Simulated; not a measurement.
# AlNdSc2Si4, r2SCAN: a self-consistent calculation at fixed positions

Program: an electronic-structure code (development build), plane waves with its own PAW datasets. The cell is a stack of two films. It was generated, and needn't be a real material.

## Input

Lengths are in Å, energies in eV and positions fractional. Keys for the starting density, mixing and convergence are left out.

```yaml
crystal:
  lattice:
    - [3.711317, 0.007277, 0.018184]
    - [0.00749, 3.832476, 0.005886]
    - [0.053682, 0.016881, 10.988013]
  atoms:
    - { symbol: Al, position: [0.701419, 0.920383, 0.263254] }
    - { symbol: Nd, position: [0.218189, 0.459561, 0.096547] }
    - { symbol: Sc, position: [0.838132, 0.437408, 0.405319] }
    - { symbol: Sc, position: [0.429705, 0.418222, 0.701928] }
    - { symbol: Si, position: [0.379443, 0.924867, 0.539181] }
    - { symbol: Si, position: [0.856476, 0.89932, 0.814218] }
    - { symbol: Si, position: [0.857462, 0.938016, 0.605954] }
    - { symbol: Si, position: [0.44543, 0.875345, 0.917425] }
kpoints:
  mp_grid: { grid: [5, 5, 2], shift: [0.0, 0.5, 0.5] }
magnetization:
  spin_polarized: false
scf:
  occupations: { method: fermi_dirac }
  lower_state_search: standard
hamiltonian:
  pseudopotentials: { kind: paw }
  xc: r2scan
basis:
  ecutwfc: 500
```

## Result

- Free energy: -14718.0265 eV per cell, -1839.7533 eV per atom (its zero depends on the PAW datasets)
- Energy extrapolated to zero smearing: -14717.8009 eV per cell
- Valence electrons: 55
- k-points at the start of the run: 25
- Spin: not polarised

Electrons near each atom are the smooth valence density's integral over a sphere (radii in Å: Al 1.40, Nd 1.40, Sc 1.40, Si 1.40). The spheres may overlap, only waves up to 11 Å⁻¹ are summed, and the values aren't ionic charges.

| Atom | Electrons |
|---|---|
| Al 1 | 2.14 |
| Nd 2 | 11.58 |
| Sc 3 | 9.62 |
| Sc 4 | 9.73 |
| Si 5 | 4.19 |
| Si 6 | 3.98 |
| Si 7 | 4.36 |
| Si 8 | 3.90 |

Long-wave Fourier components of the smooth valence density, as its integral over the cell times exp(-iG·r), in electrons:

| h k l | d, Å | Re | Im |
|---|---|---|---|
| 0 0 1 | 10.988 | -3.05 | 2.30 |
| 0 0 2 | 5.494 | 0.38 | -6.14 |
| 0 1 0 | 3.832 | -14.5 | -4.11 |
| 1 0 0 | 3.711 | -2.51 | -2.85 |
| 0 0 3 | 3.663 | 3.46 | -14.5 |
| 0 1 1 | 3.622 | -1.02 | 6.39 |
| 0 1 -1 | 3.615 | 0.79 | -2.55 |
| 1 0 1 | 3.526 | 0.87 | -18.9 |
| 1 0 -1 | 3.506 | -1.96 | -2.01 |
| 0 1 2 | 3.148 | -1.04 | 5.27 |
| 0 1 -2 | 3.139 | 2.48 | -2.35 |
| 1 0 2 | 3.089 | -7.92 | 4.42 |
| 1 0 -2 | 3.061 | 17.7 | -4.52 |
| 0 0 4 | 2.747 | -7.02 | 4.32 |

This state isn't known to be the ground state.
